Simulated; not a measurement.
# TbRu3B2, a composed functional +U: a self-consistent calculation at fixed positions

Program: an electronic-structure code (development build), plane waves with its own PAW datasets. The cell matches entry 1510821 of the Crystallography Open Database, at 1.033 times its volume per atom.

## Input

Lengths are in Å, energies in eV and positions fractional. Keys for the starting density, mixing and convergence are left out.

```yaml
crystal:
  lattice:
    - [5.555353, 0.0, 0.0]
    - [-2.777677, 4.811077, 0.0]
    - [0.0, 0.0, 3.04306]
  atoms:
    - { symbol: Tb, position: [0.0, 0.0, 0.0] }
    - { symbol: Ru, position: [0.5, 0.0, 0.5] }
    - { symbol: Ru, position: [0.5, 0.5, 0.5] }
    - { symbol: Ru, position: [0.0, 0.5, 0.5] }
    - { symbol: B, position: [0.3333, 0.6667, 0.0] }
    - { symbol: B, position: [0.6666, 0.3333, 0.0] }
  symmetry: { detect: false, time_reversal: true }
kpoints:
  mp_grid: { grid: [4, 4, 6], shift: [0.0, 0.0, 0.5] }
magnetization:
  spin_polarized: false
scf:
  occupations: { method: fermi_dirac }
  lower_state_search: standard
hamiltonian:
  pseudopotentials: { kind: paw }
  xc: { exchange: r2scan, correlation: pbe }
  hubbard:
    projectors: all-electron-ortho-atomic
    sites:
      - { species: Ru, l: d, u: 4.49, j: 0.84 }
      - { species: Tb, l: f, u: 6.84, j: 0.83 }
basis:
  ecutwfc: 500
```

## Result

- Free energy: -27926.4810 eV per cell, -4654.4135 eV per atom (its zero depends on the PAW datasets)
- Valence electrons: 73
- Spin: not polarised

Electrons near each atom are the smooth valence density's integral over a sphere (radii in Å: Tb 1.40, Ru 1.40, B 1.15). The spheres may overlap, only waves up to 11 Å⁻¹ are summed, and the values aren't ionic charges.

| Atom | Electrons |
|---|---|
| Tb 1 | 16.70 |
| Ru 2 | 15.53 |
| Ru 3 | 15.53 |
| Ru 4 | 15.53 |
| B 5 | 3.05 |
| B 6 | 3.05 |

Eigenvalues of the Hubbard occupation matrices (for one spin):

- Tb 1 4f: 0.01 0.01 0.01 1.00 1.00 1.00 1.00
- Ru 2 4d: 0.58 0.66 0.75 0.79 0.88
- Ru 3 4d: 0.58 0.66 0.75 0.79 0.88
- Ru 4 4d: 0.58 0.66 0.75 0.79 0.88

Long-wave Fourier components of the smooth valence density, as its integral over the cell times exp(-iG·r), in electrons:

| h k l | d, Å | Re | Im |
|---|---|---|---|
| 1 -1 0 | 4.811 | -0.16 | 0.00 |
| 0 1 0 | 4.811 | -0.16 | 0.00 |
| 1 0 0 | 4.811 | -0.16 | 0.00 |
| 0 0 1 | 3.043 | -15.1 | 0.00 |
| 1 -2 0 | 2.778 | 3.90 | 0.00 |
| 2 -1 0 | 2.778 | 3.90 | 0.00 |
| 1 1 0 | 2.778 | 3.90 | 0.00 |
| 1 -1 1 | 2.572 | 17.3 | 0.00 |
| 1 -1 -1 | 2.572 | 17.3 | 0.00 |
| 0 1 1 | 2.572 | 17.3 | 0.00 |
| 0 1 -1 | 2.572 | 17.3 | 0.00 |
| 1 0 1 | 2.572 | 17.3 | 0.00 |
| 1 0 -1 | 2.572 | 17.3 | 0.00 |
| 2 -2 0 | 2.405 | 31.3 | 0.00 |

This state isn't known to be the ground state.
